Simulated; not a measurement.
# Ag, r2SCAN: a self-consistent calculation at fixed positions

Program: an electronic-structure code (development build), plane waves with its own PAW datasets. The system is an isolated atom, molecule or cluster in a periodic box.

## Input

Lengths are in Å, energies in eV and positions fractional. Keys for the starting density, mixing and convergence are left out.

```yaml
crystal:
  lattice:
    - [7.859108, 0.0, 0.0]
    - [0.0, 8.428749, 0.0]
    - [0.0, 0.0, 8.387046]
  atoms:
    - { symbol: Ag, position: [0.5, 0.5, 0.5], spin: 1.0 }
kpoints:
  mp_grid: { grid: [1, 1, 1], shift: [0.0, 0.0, 0.0] }
magnetization:
  spin_polarized: true
scf:
  occupations: { method: gaussian, width: 0.0318 }
hamiltonian:
  pseudopotentials: { kind: paw }
  xc: r2scan
basis:
  ecutwfc: 500
```

## Result

- Free energy: -7601.1002 eV per cell, -7601.1002 eV per atom (its zero depends on the PAW datasets)
- Energy extrapolated to zero smearing: -7601.1002 eV per cell
- Valence electrons: 19
- k-points at the start of the run: 1
- Spin: collinear
- Total spin moment of the cell: about 1.0 μB

Electrons near each atom are the smooth valence density's integral over a sphere (radii in Å: Ag 1.40). The spheres may overlap, only waves up to 11 Å⁻¹ are summed, and the values aren't ionic charges. The spin moments are the program's own, from other spheres that don't overlap.

| Atom | Electrons | Spin moment, μB |
|---|---|---|
| Ag 1 | 17.81 | 0.98 |

Long-wave Fourier components of the smooth valence density, as its integral over the cell times exp(-iG·r), in electrons:

| h k l | d, Å | Re | Im |
|---|---|---|---|
| 0 1 0 | 8.429 | -17.9 | 0.00 |
| 0 0 1 | 8.387 | -17.9 | 0.00 |
| 1 0 0 | 7.859 | -17.7 | 0.00 |
| 0 1 1 | 5.945 | 16.9 | 0.00 |
| 0 1 -1 | 5.945 | 16.9 | 0.00 |
| 1 1 0 | 5.748 | 16.8 | 0.00 |
| 1 -1 0 | 5.748 | 16.8 | 0.00 |
| 1 0 1 | 5.735 | 16.8 | 0.00 |
| 1 0 -1 | 5.735 | 16.8 | 0.00 |
| 1 1 1 | 4.741 | -15.9 | 0.00 |
| 1 1 -1 | 4.741 | -15.9 | 0.00 |
| 1 -1 1 | 4.741 | -15.9 | 0.00 |
| 1 -1 -1 | 4.741 | -15.9 | 0.00 |
| 0 2 0 | 4.214 | 15.3 | 0.00 |

This state isn't known to be the ground state.
